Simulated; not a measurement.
# Ba4Mn4P4O4, PBE: a self-consistent calculation at fixed positions

Program: an electronic-structure code (development build), plane waves with its own PAW datasets. The cell is a known structure type with other elements put in, at an estimated volume. It was generated, and needn't be a real material.

## Input

Lengths are in Å, energies in eV and positions fractional. Keys for the starting density, mixing and convergence are left out.

```yaml
crystal:
  lattice:
    - [4.08336651, 4.08336651, 0.0]
    - [0.0, 4.08336651, 9.29138437]
    - [4.08336651, 0.0, 9.29138437]
  atoms:
    - { symbol: Ba, position: [0.084115, 0.165885, 0.165885] }
    - { symbol: Ba, position: [0.584115, 0.665885, 0.665885] }
    - { symbol: Ba, position: [0.415885, 0.334115, 0.334115] }
    - { symbol: Ba, position: [0.915885, 0.834115, 0.834115] }
    - { symbol: Mn, position: [0.0, 0.75, 0.25], spin: 4.5 }
    - { symbol: Mn, position: [0.5, 0.25, 0.75], spin: 4.5 }
    - { symbol: Mn, position: [0.0, 0.25, 0.75], spin: 4.5 }
    - { symbol: Mn, position: [0.5, 0.75, 0.25], spin: 4.5 }
    - { symbol: P, position: [0.17545, 0.57455, 0.57455] }
    - { symbol: P, position: [0.67545, 0.07455, 0.07455] }
    - { symbol: P, position: [0.32455, 0.92545, 0.92545] }
    - { symbol: P, position: [0.82455, 0.42545, 0.42545] }
    - { symbol: O, position: [0.25, 0.5, 0.0] }
    - { symbol: O, position: [0.75, 0.0, 0.5] }
    - { symbol: O, position: [0.25, 0.0, 0.5] }
    - { symbol: O, position: [0.75, 0.5, 0.0] }
kpoints:
  mp_grid: { grid: [3, 3, 3], shift: [0.0, 0.5, 0.5] }
magnetization:
  spin_polarized: true
scf:
  occupations: { method: fermi_dirac }
hamiltonian:
  pseudopotentials: { kind: paw }
  xc: pbe
basis:
  ecutwfc: 420
```

## Result

- Free energy: -44693.7237 eV per cell, -2793.3577 eV per atom (its zero depends on the PAW datasets)
- Energy extrapolated to zero smearing: -44693.5321 eV per cell
- Valence electrons: 144
- k-points at the start of the run: 14 (the crystal's symmetry wasn't imposed)
- Spin: collinear
- Total spin moment of the cell: about -2.3 μB

Electrons near each atom are the smooth valence density's integral over a sphere (radii in Å: Ba 1.40, Mn 1.40, P 1.39, O 0.95). The spheres may overlap, only waves up to 11 Å⁻¹ are summed, and the values aren't ionic charges. The spin moments are the program's own, from other spheres that don't overlap.

| Atom | Electrons | Spin moment, μB |
|---|---|---|
| Ba 1 | 7.46 | -0.01 |
| Ba 2 | 7.46 | -0.01 |
| Ba 3 | 7.46 | -0.01 |
| Ba 4 | 7.46 | -0.01 |
| Mn 5 | 14.36 | 3.19 |
| Mn 6 | 14.36 | 3.19 |
| Mn 7 | 14.36 | -3.21 |
| Mn 8 | 14.36 | -3.21 |
| P 9 | 4.59 | -0.01 |
| P 10 | 4.59 | -0.01 |
| P 11 | 4.59 | -0.01 |
| P 12 | 4.59 | -0.01 |
| O 13 | 5.49 | -0.54 |
| O 14 | 5.49 | -0.54 |
| O 15 | 5.49 | -0.56 |
| O 16 | 5.49 | -0.56 |

Long-wave Fourier components of the smooth valence density, as its integral over the cell times exp(-iG·r), in electrons:

| h k l | d, Å | Re | Im |
|---|---|---|---|
| 0 1 1 | 9.291 | 27.0 | 0.00 |
| 0 2 2 | 4.646 | 55.7 | 0.00 |
| 1 0 -1 | 3.738 | 8.52 | 0.00 |
| 1 1 2 | 3.738 | -8.52 | 0.00 |
| 1 -1 0 | 3.738 | 8.52 | 0.00 |
| 1 2 1 | 3.738 | -8.52 | 0.00 |
| 0 3 3 | 3.097 | 31.3 | 0.00 |
| 1 2 3 | 3.067 | 19.5 | -0.01 |
| 1 3 2 | 3.067 | 19.5 | 0.01 |
| 1 -1 -2 | 3.067 | -19.5 | 0.01 |
| 1 -2 -1 | 3.067 | -19.5 | -0.01 |
| 0 1 -1 | 2.887 | -38.4 | 0.00 |
| 2 1 1 | 2.887 | 38.4 | 0.00 |
| 0 0 2 | 2.757 | -24.4 | 0.00 |

This state isn't known to be the ground state.
